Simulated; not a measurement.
# Eu2N2S6, PBE: a self-consistent calculation at fixed positions

Program: an electronic-structure code (development build), plane waves with its own PAW datasets. The cell is a known structure type with other elements put in, then strained and with its atoms displaced. It was generated, and needn't be a real material.

## Input

Lengths are in Å, energies in eV and positions fractional. Keys for the starting density, mixing and convergence are left out.

```yaml
crystal:
  lattice:
    - [6.314469, 0.121311, 0.109613]
    - [-3.052176, 5.408027, -0.204579]
    - [-3.000945, 1.5709, 6.851038]
  atoms:
    - { symbol: Eu, position: [0.992567, 0.002119, 0.999418] }
    - { symbol: Eu, position: [0.50832, 0.493353, 0.499999] }
    - { symbol: "N", position: [0.24252, 0.74726, 0.750766] }
    - { symbol: "N", position: [0.760838, 0.259242, 0.257188] }
    - { symbol: S, position: [0.483978, 0.757797, 0.74513] }
    - { symbol: S, position: [0.243291, 0.001405, 0.747257] }
    - { symbol: S, position: [0.989237, 0.503195, 0.747229] }
    - { symbol: S, position: [0.496545, 0.247656, 0.24855] }
    - { symbol: S, position: [0.744935, 0.997427, 0.251278] }
    - { symbol: S, position: [0.999167, 0.507072, 0.244919] }
kpoints:
  mp_grid: { grid: [4, 4, 3], shift: [0.0, 0.5, 0.5] }
magnetization:
  spin_polarized: false
scf:
  occupations: { method: fermi_dirac }
  lower_state_search: "off"
hamiltonian:
  pseudopotentials: { kind: paw }
  xc: pbe
basis:
  ecutwfc: 420
```

## Result

- Free energy: -23701.0522 eV per cell, -2370.1052 eV per atom (its zero depends on the PAW datasets)
- Energy extrapolated to zero smearing: -23700.2026 eV per cell
- Valence electrons: 80
- k-points at the start of the run: 24
- Spin: not polarised

Electrons near each atom are the smooth valence density's integral over a sphere (radii in Å: Eu 1.40, N 1.02, S 1.32). The spheres may overlap, only waves up to 11 Å⁻¹ are summed, and the values aren't ionic charges.

| Atom | Electrons |
|---|---|
| Eu 1 | 14.66 |
| Eu 2 | 14.67 |
| N 3 | 5.82 |
| N 4 | 5.68 |
| S 5 | 6.18 |
| S 6 | 6.01 |
| S 7 | 5.91 |
| S 8 | 5.89 |
| S 9 | 5.92 |
| S 10 | 5.97 |

Long-wave Fourier components of the smooth valence density, as its integral over the cell times exp(-iG·r), in electrons:

| h k l | d, Å | Re | Im |
|---|---|---|---|
| 0 0 1 | 6.944 | -0.36 | 0.04 |
| 1 0 0 | 5.376 | 0.54 | 1.13 |
| 0 1 0 | 5.355 | 0.00 | -0.41 |
| 1 -1 -1 | 5.128 | -0.22 | 2.26 |
| 1 0 -1 | 4.897 | 9.13 | -0.53 |
| 1 -1 0 | 4.891 | 8.58 | -1.19 |
| 0 1 1 | 4.728 | 9.04 | 0.76 |
| 0 1 -1 | 3.878 | 37.7 | 0.07 |
| 1 0 1 | 3.808 | 37.7 | 0.03 |
| 1 -1 -2 | 3.634 | 36.5 | 0.12 |
| 0 0 2 | 3.472 | -4.40 | -0.16 |
| 1 -1 1 | 3.389 | 0.44 | 1.30 |
| 1 0 -2 | 3.328 | -0.03 | 1.19 |
| 0 1 2 | 3.226 | 0.51 | -0.50 |

This state isn't known to be the ground state.
